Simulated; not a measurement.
# O2CoLi, r2SCAN: a self-consistent calculation at fixed positions

Program: an electronic-structure code (development build), plane waves with its own PAW datasets. The cell is strained, with displaced atoms. It was generated, and needn't be a real material.

## Input

Lengths are in Å, energies in eV and positions fractional. Keys for the starting density, mixing and convergence are left out.

```yaml
crystal:
  lattice:
    - [1.414437, 2.430684, 0.012771]
    - [-1.420934, 2.434435, 0.008918]
    - [0.008577, -1.600869, 4.734208]
  atoms:
    - { symbol: O, position: [0.161746, 0.238851, 0.708194] }
    - { symbol: O, position: [0.805369, 0.84105, 0.307676] }
    - { symbol: Co, position: [0.066795, 0.008214, 0.995574] }
    - { symbol: Li, position: [0.589764, 0.426364, 0.46784] }
kpoints:
  mp_grid: { grid: [7, 7, 4], shift: [0.0, 0.0, 0.0] }
magnetization:
  spin_polarized: false
scf:
  occupations: { method: fermi_dirac, width: 0.0456 }
  lower_state_search: "off"
hamiltonian:
  pseudopotentials: { kind: paw }
  xc: r2scan
basis:
  ecutwfc: 500
```

## Result

- Free energy: -6471.7098 eV per cell, -1617.9275 eV per atom (its zero depends on the PAW datasets)
- Energy extrapolated to zero smearing: -6471.7097 eV per cell
- Valence electrons: 32
- k-points at the start of the run: 99
- Spin: not polarised

Electrons near each atom are the smooth valence density's integral over a sphere (radii in Å: O 0.95, Co 1.39, Li 1.40). The spheres may overlap, only waves up to 11 Å⁻¹ are summed, and the values aren't ionic charges.

| Atom | Electrons |
|---|---|
| O 1 | 5.64 |
| O 2 | 5.67 |
| Co 3 | 16.63 |
| Li 4 | 6.19 |

Long-wave Fourier components of the smooth valence density, as its integral over the cell times exp(-iG·r), in electrons:

| h k l | d, Å | Re | Im |
|---|---|---|---|
| 0 0 1 | 4.741 | 9.04 | 0.08 |
| 0 1 0 | 2.418 | 11.8 | -1.92 |
| 1 0 0 | 2.414 | 11.8 | -3.19 |
| 1 1 -1 | 2.394 | 4.68 | -4.40 |
| 0 0 2 | 2.371 | 6.46 | 1.90 |
| 0 1 -1 | 2.317 | 5.26 | 1.05 |
| 1 0 -1 | 2.309 | 3.80 | -6.91 |
| 1 1 0 | 2.308 | 6.06 | -4.28 |
| 1 0 1 | 2.022 | 14.7 | -4.05 |
| 0 1 1 | 2.021 | 15.5 | -0.74 |
| 1 1 -2 | 2.000 | 15.5 | -5.81 |
| 1 1 1 | 1.857 | 11.4 | -4.97 |
| 0 1 -2 | 1.856 | 9.10 | -1.30 |
| 1 0 -2 | 1.849 | 8.02 | -2.74 |

This state isn't known to be the ground state.
